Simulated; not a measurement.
# RhN4, r2SCAN: a self-consistent calculation at fixed positions

Program: an electronic-structure code (development build), plane waves with its own PAW datasets. The cell is a known structure type with other elements put in, then strained and with its atoms displaced. It was generated, and needn't be a real material.

## Input

Lengths are in Å, energies in eV and positions fractional. Keys for the starting density, mixing and convergence are left out.

```yaml
crystal:
  lattice:
    - [3.598196, -0.016696, -0.118317]
    - [-0.016696, 3.737782, -0.068623]
    - [-0.118317, -0.068623, 3.643565]
  atoms:
    - { symbol: Rh, position: [0.997151, 0.027912, 0.017123] }
    - { symbol: "N", position: [0.027035, 0.527094, 0.490945] }
    - { symbol: "N", position: [0.522462, 0.99952, 0.477316] }
    - { symbol: "N", position: [0.531738, 0.490904, 0.985556] }
    - { symbol: "N", position: [0.44766, 0.502717, 0.519157] }
kpoints:
  mp_grid: { grid: [5, 5, 5], shift: [0.5, 0.0, 0.5] }
magnetization:
  spin_polarized: false
scf:
  occupations: { method: fermi_dirac, width: 0.0525 }
  lower_state_search: "off"
hamiltonian:
  pseudopotentials: { kind: paw }
  xc: r2scan
basis:
  ecutwfc: 500
```

## Result

- Free energy: -7940.7406 eV per cell, -1588.1481 eV per atom (its zero depends on the PAW datasets)
- Energy extrapolated to zero smearing: -7940.7253 eV per cell
- Valence electrons: 37
- k-points at the start of the run: 63
- Spin: not polarised

Electrons near each atom are the smooth valence density's integral over a sphere (radii in Å: Rh 1.40, N 1.02). The spheres may overlap, only waves up to 11 Å⁻¹ are summed, and the values aren't ionic charges.

| Atom | Electrons |
|---|---|
| Rh 1 | 15.68 |
| N 2 | 4.64 |
| N 3 | 4.39 |
| N 4 | 4.45 |
| N 5 | 4.80 |

Long-wave Fourier components of the smooth valence density, as its integral over the cell times exp(-iG·r), in electrons:

| h k l | d, Å | Re | Im |
|---|---|---|---|
| 0 1 0 | 3.736 | 4.77 | -1.66 |
| 0 0 1 | 3.636 | 4.81 | -1.32 |
| 1 0 0 | 3.592 | 5.06 | -0.20 |
| 0 1 -1 | 2.656 | 9.36 | -0.53 |
| 1 0 -1 | 2.643 | 9.08 | 2.98 |
| 1 -1 0 | 2.604 | 8.82 | 2.35 |
| 1 1 0 | 2.575 | 9.00 | 0.25 |
| 0 1 1 | 2.558 | 8.72 | -4.05 |
| 1 0 1 | 2.475 | 8.64 | 0.30 |
| 1 1 -1 | 2.178 | 11.9 | -3.21 |
| 1 -1 -1 | 2.139 | 11.4 | -0.13 |
| 1 -1 1 | 2.096 | 11.3 | -0.04 |
| 1 1 1 | 2.033 | 10.5 | -2.81 |
| 0 2 0 | 1.868 | 12.4 | -2.51 |

This state isn't known to be the ground state.
